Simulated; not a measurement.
# Hf2Co4Sn2, RPBE: a self-consistent calculation at fixed positions

Program: an electronic-structure code (development build), plane waves with its own PAW datasets. The cell is strained, with displaced atoms. It was generated, and needn't be a real material.

## Input

Lengths are in Å, energies in eV and positions fractional. Keys for the starting density, mixing and convergence are left out.

```yaml
crystal:
  lattice:
    - [-3.06385, 6.199718, 3.132051]
    - [3.048097, 0.019592, 3.077113]
    - [3.072749, 3.106838, -0.00506]
  atoms:
    - { symbol: Hf, position: [0.009144, 0.007932, 0.998965] }
    - { symbol: Hf, position: [0.505492, 0.513365, 0.998109] }
    - { symbol: Co, position: [0.119707, 0.369946, 0.257748] }
    - { symbol: Co, position: [0.620309, 0.904871, 0.263136] }
    - { symbol: Co, position: [0.335454, 0.107503, 0.796708] }
    - { symbol: Co, position: [0.871087, 0.646379, 0.729349] }
    - { symbol: Sn, position: [0.229261, 0.74941, 0.463202] }
    - { symbol: Sn, position: [0.734312, 0.238243, 0.516185] }
kpoints:
  mp_grid: { grid: [3, 5, 5], shift: [0.0, 0.0, 0.5] }
magnetization:
  spin_polarized: false
scf:
  occupations: { method: fermi_dirac }
  lower_state_search: "off"
hamiltonian:
  pseudopotentials: { kind: paw }
  xc: rpbe
basis:
  ecutwfc: 420
```

## Result

- Free energy: -64058.4262 eV per cell, -8007.3033 eV per atom (its zero depends on the PAW datasets)
- Energy extrapolated to zero smearing: -64058.2908 eV per cell
- Valence electrons: 148
- k-points at the start of the run: 38
- Spin: not polarised

Electrons near each atom are the smooth valence density's integral over a sphere (radii in Å: Hf 1.40, Co 1.39, Sn 1.40). The spheres may overlap, only waves up to 11 Å⁻¹ are summed, and the values aren't ionic charges.

| Atom | Electrons |
|---|---|
| Hf 1 | 24.35 |
| Hf 2 | 24.13 |
| Co 3 | 17.02 |
| Co 4 | 16.96 |
| Co 5 | 17.09 |
| Co 6 | 16.97 |
| Sn 7 | 12.72 |
| Sn 8 | 12.54 |

Long-wave Fourier components of the smooth valence density, as the integral over the cell of the density times exp(-iG·r), in electrons:

| h k l | d, Å | Re | Im |
|---|---|---|---|
| 1 0 0 | 7.154 | 3.28 | -2.63 |
| 1 0 1 | 3.734 | -4.94 | -3.66 |
| 0 1 0 | 3.708 | 5.18 | 0.75 |
| 0 1 1 | 3.700 | 1.34 | -3.22 |
| 2 0 0 | 3.577 | 14.7 | -9.46 |
| 0 0 1 | 3.573 | 20.6 | -1.48 |
| 1 1 1 | 3.565 | 24.5 | -8.38 |
| 1 -1 0 | 3.535 | 21.0 | -0.63 |
| 2 0 1 | 3.098 | 0.13 | -3.02 |
| 1 1 0 | 3.093 | 1.48 | -3.38 |
| 1 -1 -1 | 3.064 | 2.37 | -9.65 |
| 2 1 1 | 2.847 | -6.40 | -1.42 |
| 1 0 -1 | 2.840 | -1.60 | -7.06 |
| 2 -1 0 | 2.813 | -0.12 | -5.30 |

This state isn't known to be the ground state. Spin polarisation was switched off, and a magnetic state may lie much lower.
